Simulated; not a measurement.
# Y4Os8Rh4, r2SCAN: a self-consistent calculation at fixed positions

Program: an electronic-structure code (development build), plane waves with its own PAW datasets. The cell is a known structure type with other elements put in, at an estimated volume. It was generated, and needn't be a real material.

## Input

Lengths are in Å, energies in eV and positions fractional. Keys for the starting density, mixing and convergence are left out.

```yaml
crystal:
  lattice:
    - [6.339486, 0.0, 0.0]
    - [0.0, 4.055377, 0.0]
    - [0.0, 0.0, 9.588825]
  atoms:
    - { symbol: "Y", position: [0.2385, 0.25, 0.3181] }
    - { symbol: "Y", position: [0.2615, 0.75, 0.8181] }
    - { symbol: "Y", position: [0.7385, 0.25, 0.1819] }
    - { symbol: "Y", position: [0.7615, 0.75, 0.6819] }
    - { symbol: Os, position: [0.2318, 0.25, 0.0282] }
    - { symbol: Os, position: [0.2682, 0.75, 0.5282] }
    - { symbol: Os, position: [0.7318, 0.25, 0.4718] }
    - { symbol: Os, position: [0.7682, 0.75, 0.9718] }
    - { symbol: Rh, position: [0.5832, 0.25, 0.9008] }
    - { symbol: Rh, position: [0.9168, 0.75, 0.4008] }
    - { symbol: Rh, position: [0.0832, 0.25, 0.5992] }
    - { symbol: Rh, position: [0.4168, 0.75, 0.0992] }
    - { symbol: Os, position: [0.9573, 0.25, 0.8413] }
    - { symbol: Os, position: [0.5427, 0.75, 0.3413] }
    - { symbol: Os, position: [0.4573, 0.25, 0.6587] }
    - { symbol: Os, position: [0.0427, 0.75, 0.1587] }
kpoints:
  mp_grid: { grid: [3, 5, 2], shift: [0.5, 0.0, 0.0] }
magnetization:
  spin_polarized: false
scf:
  occupations: { method: fermi_dirac }
  lower_state_search: "off"
hamiltonian:
  pseudopotentials: { kind: paw }
  xc: r2scan
basis:
  ecutwfc: 500
```

## Result

- Free energy: -132275.5078 eV per cell, -8267.2192 eV per atom (its zero depends on the PAW datasets)
- Energy extrapolated to zero smearing: -132275.2463 eV per cell
- Valence electrons: 240
- k-points at the start of the run: 12
- Spin: not polarised

Electrons near each atom are the smooth valence density's integral over a sphere (radii in Å: Y 1.40, Os 1.40, Rh 1.40). The spheres may overlap, only waves up to 11 Å⁻¹ are summed, and the values aren't ionic charges.

| Atom | Electrons |
|---|---|
| Y 1 | 9.35 |
| Y 2 | 9.35 |
| Y 3 | 9.35 |
| Y 4 | 9.35 |
| Os 5 | 15.33 |
| Os 6 | 15.33 |
| Os 7 | 15.33 |
| Os 8 | 15.33 |
| Rh 9 | 17.00 |
| Rh 10 | 17.00 |
| Rh 11 | 17.00 |
| Rh 12 | 17.00 |
| Os 13 | 15.34 |
| Os 14 | 15.34 |
| Os 15 | 15.34 |
| Os 16 | 15.34 |

Long-wave Fourier components of the smooth valence density, as its integral over the cell times exp(-iG·r), in electrons:

| h k l | d, Å | Re | Im |
|---|---|---|---|
| 1 0 1 | 5.288 | -8.20 | 0.00 |
| 1 0 -1 | 5.288 | -8.20 | 0.00 |
| 0 0 2 | 4.794 | 23.6 | 0.00 |
| 1 0 2 | 3.824 | -29.7 | 0.00 |
| 1 0 -2 | 3.824 | 29.7 | 0.00 |
| 0 1 1 | 3.735 | 34.3 | 0.00 |
| 0 1 -1 | 3.735 | -34.3 | 0.00 |
| 1 1 1 | 3.218 | -4.76 | 0.00 |
| 1 1 -1 | 3.218 | -4.76 | 0.00 |
| 1 -1 1 | 3.218 | 4.76 | 0.00 |
| 1 -1 -1 | 3.218 | 4.76 | 0.00 |
| 2 0 0 | 3.170 | -4.20 | 0.00 |
| 2 0 1 | 3.010 | 1.69 | 0.00 |
| 2 0 -1 | 3.010 | -1.69 | 0.00 |

This state isn't known to be the ground state.
